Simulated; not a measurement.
# Al2GaS4, a composed functional: a self-consistent calculation at fixed positions

Program: an electronic-structure code (development build), plane waves with its own PAW datasets. The cell is a known structure type with other elements put in, at an estimated volume. It was generated, and needn't be a real material.

## Input

Lengths are in Å, energies in eV and positions fractional. Keys for the starting density, mixing and convergence are left out.

```yaml
crystal:
  lattice:
    - [0.0, 5.422465, 0.0]
    - [5.422465, 0.0, 0.0]
    - [2.711232, 2.711232, -5.101373]
  atoms:
    - { symbol: Al, position: [0.75, 0.25, 0.5] }
    - { symbol: Ga, position: [0.0, 0.0, 0.0] }
    - { symbol: S, position: [0.403, 0.413, 0.724] }
    - { symbol: S, position: [0.587, 0.127, 0.276] }
    - { symbol: S, position: [0.873, 0.863, 0.724] }
    - { symbol: S, position: [0.137, 0.597, 0.276] }
    - { symbol: Al, position: [0.5, 0.5, 0.0] }
kpoints:
  mp_grid: { grid: [2, 2, 2], shift: [0, 0, 0] }
magnetization:
  spin_polarized: false
scf:
  occupations: { method: fermi_dirac, width: 0.0831 }
hamiltonian:
  pseudopotentials: { kind: paw }
  xc: { exchange: pbe, correlation: pbe, exx: { coeff: 0.179 } }
basis:
  ecutwfc: 420
```

## Result

The hybrid ran on the mesh above. Its free energy and density were then corrected to a 4×4×4 mesh, by adding the change that a PBE run showed between the two meshes.

- Free energy: -8475.2218 eV per cell, -1210.7460 eV per atom (its zero depends on the PAW datasets)
- Valence electrons: 43
- k-points at the start of the run: 4
- Spin: not polarised

Electrons near each atom are the smooth valence density's integral over a sphere (radii in Å: Al 1.40, Ga 1.40, S 1.32). The spheres may overlap, only waves up to 11 Å⁻¹ are summed, and the values aren't ionic charges.

| Atom | Electrons |
|---|---|
| Al 1 | 2.48 |
| Ga 2 | 11.87 |
| S 3 | 5.45 |
| S 4 | 5.45 |
| S 5 | 5.45 |
| S 6 | 5.45 |
| Al 7 | 2.48 |

Long-wave Fourier components of the smooth valence density, as its integral over the cell times exp(-iG·r), in electrons:

| h k l | d, Å | Re | Im |
|---|---|---|---|
| 0 0 1 | 5.101 | 8.12 | 0.00 |
| 0 1 0 | 4.788 | 8.02 | -1.00 |
| 1 0 0 | 4.788 | 8.02 | 1.00 |
| 0 1 1 | 4.788 | 8.02 | 1.00 |
| 1 0 1 | 4.788 | 8.02 | -1.00 |
| 1 1 1 | 3.834 | 10.3 | 0.00 |
| 1 -1 0 | 3.834 | 10.3 | 0.00 |
| 1 1 0 | 3.065 | 10.1 | 10.8 |
| 1 1 2 | 3.065 | 10.1 | -10.8 |
| 1 -1 1 | 3.065 | 10.1 | 10.8 |
| 1 -1 -1 | 3.065 | 10.1 | -10.8 |
| 0 1 2 | 2.881 | 9.60 | -0.40 |
| 0 1 -1 | 2.881 | 9.60 | 0.40 |
| 1 0 2 | 2.881 | 9.60 | 0.40 |

This state isn't known to be the ground state.
